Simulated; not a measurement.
# Se4CrNb2, PBE with spin-orbit coupling: a self-consistent calculation at fixed positions

Program: an electronic-structure code (development build), plane waves with its own PAW datasets. The cell matches entry 1527788 of the Crystallography Open Database, at 1.034 times its volume per atom.

## Input

Lengths are in Å, energies in eV and positions fractional. Keys for the starting density, mixing and convergence are left out.

```yaml
crystal:
  lattice:
    - [0.0, 3.52039, 0.0]
    - [4.019202, -1.760195, 5.556917]
    - [3.075179, 0.0, -5.556917]
  atoms:
    - { symbol: Se, position: [0.6353, 0.2706, 0.9746] }
    - { symbol: Se, position: [0.3647, 0.7294, 0.0254] }
    - { symbol: Cr, position: [0.0, 0.0, 0.0], spin: 3, spin_axis: [0.4842, 0.0, -0.87496] }
    - { symbol: Se, position: [0.899, 0.798, 0.554] }
    - { symbol: Se, position: [0.101, 0.202, 0.446] }
    - { symbol: Nb, position: [0.2575, 0.515, 0.32], spin: 1, spin_axis: [0.4842, 0.0, -0.87496] }
    - { symbol: Nb, position: [0.7425, 0.485, 0.68], spin: 1, spin_axis: [0.4842, 0.0, -0.87496] }
kpoints:
  mp_grid: { grid: [5, 3, 3], shift: [0.5, 0.5, 0.5] }
magnetization:
  noncollinear: true
  spin_orbit: true
scf:
  occupations: { method: fermi_dirac }
hamiltonian:
  pseudopotentials: { kind: paw_fr }
  xc: pbe
basis:
  ecutwfc: 420
```

## Result

- Free energy: -34366.7004 eV per cell, -4909.5286 eV per atom (its zero depends on the PAW datasets)
- Energy extrapolated to zero smearing: -34366.6494 eV per cell
- Valence electrons: 104
- k-points at the start of the run: 23
- Spin: spinor wavefunctions
- Total spin moment of the cell: about (3.1, -0.3, -1.2) μB

Electrons near each atom are the smooth valence density's integral over a sphere (radii in Å: Se 1.40, Cr 1.40, Nb 1.40). The spheres may overlap, only waves up to 11 Å⁻¹ are summed, and the values aren't ionic charges. The spin moments are the program's own, under a smooth weight round each atom that overlaps its neighbours', so an atom can show some of a neighbour's spin and they needn't add up to the total.

| Atom | Electrons | Spin moment (x, y, z), μB |
|---|---|---|
| Se 1 | 15.13 | -0.01, 0.00, 0.00 |
| Se 2 | 15.13 | -0.01, 0.00, 0.00 |
| Cr 3 | 13.22 | 2.66, -0.23, -1.04 |
| Se 4 | 15.25 | 0.00, 0.00, 0.00 |
| Se 5 | 15.25 | 0.00, 0.00, 0.00 |
| Nb 6 | 11.39 | 0.01, 0.00, 0.00 |
| Nb 7 | 11.39 | 0.01, 0.00, 0.00 |

Long-wave Fourier components of the smooth valence density, as its integral over the cell times exp(-iG·r), in electrons:

| h k l | d, Å | Re | Im |
|---|---|---|---|
| 0 1 0 | 6.207 | -4.40 | 0.00 |
| 0 0 1 | 5.748 | 4.39 | 0.00 |
| 0 1 -1 | 5.557 | 12.4 | 0.00 |
| 0 1 1 | 3.534 | 4.87 | 0.00 |
| 0 2 -1 | 3.402 | 7.35 | 0.00 |
| 1 0 0 | 3.387 | 12.7 | 0.00 |
| 1 -1 0 | 3.387 | 12.7 | 0.00 |
| 0 1 -2 | 3.173 | 1.63 | 0.00 |
| 0 2 0 | 3.104 | -16.5 | 0.00 |
| 1 0 -1 | 3.078 | -1.84 | 0.00 |
| 1 -1 1 | 3.078 | -1.84 | 0.00 |
| 0 0 2 | 2.874 | 37.6 | 0.00 |
| 1 0 1 | 2.780 | -37.7 | 0.00 |
| 1 -1 -1 | 2.780 | -37.7 | 0.00 |

This state isn't known to be the ground state.
